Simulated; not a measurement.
# Co2VGa, PBE: a self-consistent calculation at fixed positions

Program: an electronic-structure code (development build), plane waves with its own PAW datasets. The cell is strained, with displaced atoms. It was generated, and needn't be a real material.

## Input

Lengths are in Å, energies in eV and positions fractional. Keys for the starting density, mixing and convergence are left out.

```yaml
crystal:
  lattice:
    - [0.000774, 2.917864, 2.885902]
    - [2.87723, -0.000681, 2.887357]
    - [2.881229, 2.923319, -0.00468]
  atoms:
    - { symbol: Co, position: [0.252131, 0.274839, 0.244931] }
    - { symbol: Co, position: [0.750375, 0.734852, 0.756389] }
    - { symbol: V, position: [0.510879, 0.4892, 0.512141] }
    - { symbol: Ga, position: [0.010759, 0.989526, 0.990758] }
kpoints:
  mp_grid: { grid: [5, 5, 5], shift: [0.5, 0.0, 0.0] }
magnetization:
  spin_polarized: false
scf:
  occupations: { method: fermi_dirac }
  lower_state_search: "off"
hamiltonian:
  pseudopotentials: { kind: paw }
  xc: pbe
basis:
  ecutwfc: 420
```

## Result

- Free energy: -16948.7561 eV per cell, -4237.1890 eV per atom (its zero depends on the PAW datasets)
- Energy extrapolated to zero smearing: -16948.6579 eV per cell
- Valence electrons: 60
- k-points at the start of the run: 63
- Spin: not polarised

Electrons near each atom are the smooth valence density's integral over a sphere (radii in Å: Co 1.39, V 1.40, Ga 1.40). The spheres may overlap, only waves up to 11 Å⁻¹ are summed, and the values aren't ionic charges.

| Atom | Electrons |
|---|---|
| Co 1 | 16.95 |
| Co 2 | 16.93 |
| V 3 | 12.35 |
| Ga 4 | 12.49 |

Long-wave Fourier components of the smooth valence density, as the integral over the cell of the density times exp(-iG·r), in electrons:

| h k l | d, Å | Re | Im |
|---|---|---|---|
| 0 0 1 | 3.349 | 1.64 | 1.25 |
| 0 1 0 | 3.343 | -2.70 | 0.12 |
| 1 1 1 | 3.342 | 3.22 | 1.13 |
| 1 0 0 | 3.341 | 0.51 | -0.04 |
| 1 0 1 | 2.921 | -7.87 | -0.98 |
| 1 1 0 | 2.889 | -7.55 | 0.93 |
| 0 1 1 | 2.879 | -7.73 | 1.90 |
| 0 1 -1 | 2.056 | 32.1 | 0.38 |
| 1 1 2 | 2.052 | 32.2 | -0.98 |
| 2 1 1 | 2.052 | 32.2 | -1.89 |
| 1 -1 0 | 2.049 | 32.1 | -1.28 |
| 1 0 -1 | 2.040 | 32.1 | -0.91 |
| 1 2 1 | 2.038 | 31.6 | -0.58 |
| 1 0 2 | 1.759 | 0.43 | 1.37 |

This state isn't known to be the ground state. Spin polarisation was switched off, and a magnetic state may lie much lower.
